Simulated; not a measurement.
# RbNbF3, PBEsol: a self-consistent calculation at fixed positions

Program: an electronic-structure code (development build), plane waves with its own PAW datasets. The cell is a known structure type with other elements put in, then strained and with its atoms displaced. It was generated, and needn't be a real material.

## Input

Lengths are in Å, energies in eV and positions fractional. Keys for the starting density, mixing and convergence are left out.

```yaml
crystal:
  lattice:
    - [-4.144219, -0.001021, -0.002171]
    - [0.00085, -3.016364, 3.033136]
    - [0.002338, 3.027526, 3.044216]
  atoms:
    - { symbol: Rb, position: [0.984765, 0.002626, 0.023964] }
    - { symbol: Nb, position: [0.488998, 0.518137, 0.484304] }
    - { symbol: F, position: [0.002886, 0.533826, 0.514867] }
    - { symbol: F, position: [0.527411, 0.061269, 0.545569] }
    - { symbol: F, position: [0.504268, 0.536576, 0.070439] }
kpoints:
  mp_grid: { grid: [4, 4, 4], shift: [0.0, 0.0, 0.0] }
magnetization:
  spin_polarized: false
scf:
  occupations: { method: tetrahedron }
  lower_state_search: "off"
hamiltonian:
  pseudopotentials: { kind: paw }
  xc: pbesol
basis:
  ecutwfc: 420
```

## Result

- Free energy: -10114.1152 eV per cell, -2022.8230 eV per atom (its zero depends on the PAW datasets)
- Valence electrons: 43
- k-points at the start of the run: 36
- Spin: not polarised

Electrons near each atom are the smooth valence density's integral over a sphere (radii in Å: Rb 1.40, Nb 1.40, F 0.96). The spheres may overlap, only waves up to 11 Å⁻¹ are summed, and the values aren't ionic charges.

| Atom | Electrons |
|---|---|
| Rb 1 | 7.50 |
| Nb 2 | 12.22 |
| F 3 | 6.75 |
| F 4 | 6.74 |
| F 5 | 6.84 |

Long-wave Fourier components of the smooth valence density, as its integral over the cell times exp(-iG·r), in electrons:

| h k l | d, Å | Re | Im |
|---|---|---|---|
| 0 0 1 | 4.293 | -9.97 | -2.08 |
| 0 1 0 | 4.278 | -9.57 | 1.37 |
| 1 0 0 | 4.144 | -9.32 | 1.05 |
| 0 1 1 | 3.039 | 7.74 | 4.41 |
| 0 1 -1 | 3.022 | 5.67 | -2.19 |
| 1 0 -1 | 2.983 | 5.89 | -1.17 |
| 1 0 1 | 2.980 | 5.49 | 1.57 |
| 1 -1 0 | 2.977 | 5.50 | 0.61 |
| 1 1 0 | 2.976 | 6.23 | 2.76 |
| 1 -1 -1 | 2.452 | 10.2 | 6.93 |
| 1 1 1 | 2.449 | 9.09 | -8.76 |
| 1 1 -1 | 2.442 | 11.6 | 0.40 |
| 1 -1 1 | 2.441 | 12.0 | -2.66 |
| 0 0 2 | 2.147 | 16.9 | -6.24 |

This state isn't known to be the ground state.
